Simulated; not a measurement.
# Pb2Ti2O6, PBE +U: a self-consistent calculation at fixed positions

Program: an electronic-structure code (development build), plane waves with its own PAW datasets. The cell matches entry 2107524 of the Crystallography Open Database, at 0.980 times its volume per atom.

## Input

Lengths are in Å, energies in eV and positions fractional. Keys for the starting density, mixing and convergence are left out.

```yaml
crystal:
  lattice:
    - [3.89469407, 0.0, 4.07487247]
    - [0.0, 3.89469407, 0.0]
    - [3.89469407, 0.0, -4.07487247]
  atoms:
    - { symbol: Pb, position: [0.0, 0.0, 0.0] }
    - { symbol: Pb, position: [0.5, 0.0, 0.5] }
    - { symbol: Ti, position: [0.01625, 0.5, 0.48375] }
    - { symbol: Ti, position: [0.51625, 0.5, 0.98375] }
    - { symbol: O, position: [0.298, 0.5, 0.202] }
    - { symbol: O, position: [0.798, 0.5, 0.702] }
    - { symbol: O, position: [0.048, 0.0, 0.452] }
    - { symbol: O, position: [0.548, 0.0, 0.952] }
    - { symbol: O, position: [0.298, 0.5, 0.702] }
    - { symbol: O, position: [0.798, 0.5, 0.202] }
kpoints:
  mp_grid: { grid: [3, 5, 3], shift: [0.0, 0.0, 0.0] }
magnetization:
  spin_polarized: false
scf:
  occupations: { method: cold, width: 0.0812 }
hamiltonian:
  pseudopotentials: { kind: paw }
  xc: pbe
  hubbard:
    projectors: all-electron-ortho-atomic
    sites: [{ species: Ti, l: d, u: 6.14, j: 0.63 }]
basis:
  ecutwfc: 420
```

## Result

- Free energy: -32215.4376 eV per cell, -3221.5438 eV per atom (its zero depends on the PAW datasets)
- Energy extrapolated to zero smearing: -32215.4376 eV per cell
- Valence electrons: 88
- k-points at the start of the run: 12
- Spin: not polarised

Electrons near each atom are the smooth valence density's integral over a sphere (radii in Å: Pb 1.40, Ti 1.40, O 0.95). The spheres may overlap, only waves up to 11 Å⁻¹ are summed, and the values aren't ionic charges.

| Atom | Electrons |
|---|---|
| Pb 1 | 11.84 |
| Pb 2 | 11.84 |
| Ti 3 | 11.98 |
| Ti 4 | 11.98 |
| O 5 | 5.74 |
| O 6 | 5.74 |
| O 7 | 5.75 |
| O 8 | 5.75 |
| O 9 | 5.75 |
| O 10 | 5.75 |

Eigenvalues of the Hubbard occupation matrices (for one spin):

- Ti 3 3d: 0.14 0.17 0.17 0.28 0.29
- Ti 4 3d: 0.14 0.17 0.17 0.28 0.29

Long-wave Fourier components of the smooth valence density, as its integral over the cell times exp(-iG·r), in electrons:

| h k l | d, Å | Re | Im |
|---|---|---|---|
| 1 0 -1 | 4.075 | -6.39 | 9.28 |
| 0 1 0 | 3.895 | -8.52 | 0.00 |
| 1 0 1 | 3.895 | -8.51 | 0.00 |
| 0 0 2 | 2.816 | 20.0 | -2.19 |
| 1 1 -1 | 2.816 | 20.0 | 2.19 |
| 1 -1 -1 | 2.816 | 20.0 | 2.19 |
| 2 0 0 | 2.816 | 20.0 | 2.19 |
| 1 1 1 | 2.754 | 18.2 | 0.00 |
| 1 -1 1 | 2.754 | 18.2 | 0.00 |
| 0 1 2 | 2.282 | 17.6 | 10.1 |
| 0 1 -2 | 2.282 | 17.6 | -10.1 |
| 2 1 0 | 2.282 | 17.6 | -10.1 |
| 2 -1 0 | 2.282 | 17.6 | -10.1 |
| 2 0 -2 | 2.037 | 24.4 | -21.5 |

This state isn't known to be the ground state.
